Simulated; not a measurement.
# GeSi3Ca4, r2SCAN: a self-consistent calculation at fixed positions

Program: an electronic-structure code (development build), plane waves with its own PAW datasets. The cell is a crystal's, with a point defect. It was generated, and needn't be a real material.

## Input

Lengths are in Å, energies in eV and positions fractional. Keys for the starting density, mixing and convergence are left out.

```yaml
crystal:
  lattice:
    - [-3.804847, -2.381917, -5.35985]
    - [-0.075227, -4.637557, 0.000803]
    - [-4.119283, 2.253752, 5.642126]
  atoms:
    - { symbol: Ge, position: [0.2995, 0.100776, 0.466508] }
    - { symbol: Si, position: [0.820963, 0.052225, 0.96456] }
    - { symbol: Si, position: [0.203512, 0.913014, 0.038143] }
    - { symbol: Si, position: [0.662005, 0.933545, 0.544862] }
    - { symbol: Ca, position: [0.986791, 0.296017, 0.748374] }
    - { symbol: Ca, position: [0.521002, 0.329445, 0.236179] }
    - { symbol: Ca, position: [0.474896, 0.636104, 0.799609] }
    - { symbol: Ca, position: [0.98974, 0.623609, 0.246446] }
kpoints:
  mp_grid: { grid: [3, 4, 3], shift: [0.5, 0.5, 0.0] }
magnetization:
  spin_polarized: false
scf:
  occupations: { method: fermi_dirac }
  lower_state_search: "off"
hamiltonian:
  pseudopotentials: { kind: paw }
  xc: r2scan
basis:
  ecutwfc: 500
```

## Result

- Free energy: -13510.6202 eV per cell, -1688.8275 eV per atom (its zero depends on the PAW datasets)
- Energy extrapolated to zero smearing: -13510.5587 eV per cell
- Valence electrons: 66
- k-points at the start of the run: 18
- Spin: not polarised

Electrons near each atom are the smooth valence density's integral over a sphere (radii in Å: Ge 1.40, Si 1.40, Ca 1.40). The spheres may overlap, only waves up to 11 Å⁻¹ are summed, and the values aren't ionic charges.

| Atom | Electrons |
|---|---|
| Ge 1 | 13.04 |
| Si 2 | 3.29 |
| Si 3 | 3.31 |
| Si 4 | 3.29 |
| Ca 5 | 8.47 |
| Ca 6 | 8.43 |
| Ca 7 | 8.44 |
| Ca 8 | 8.43 |

Long-wave Fourier components of the smooth valence density, as its integral over the cell times exp(-iG·r), in electrons:

| h k l | d, Å | Re | Im |
|---|---|---|---|
| 0 0 1 | 6.644 | -5.96 | -2.22 |
| 1 0 0 | 6.211 | -3.15 | -8.64 |
| 1 0 -1 | 5.491 | 6.36 | 7.92 |
| 1 1 -1 | 4.273 | -3.45 | -1.63 |
| 0 1 0 | 4.269 | -0.02 | -8.22 |
| 1 1 0 | 4.057 | -5.07 | -6.48 |
| 1 0 1 | 3.953 | 1.40 | 9.21 |
| 0 1 -1 | 3.944 | -8.01 | 6.75 |
| 1 0 -2 | 3.416 | -8.20 | -5.25 |
| 0 0 2 | 3.322 | -9.47 | 5.50 |
| 0 1 1 | 3.319 | -9.12 | 7.11 |
| 1 1 -2 | 3.260 | -13.3 | -3.87 |
| 2 0 -1 | 3.236 | 11.3 | -5.03 |
| 2 1 -1 | 3.209 | -3.94 | -11.3 |

This state isn't known to be the ground state.
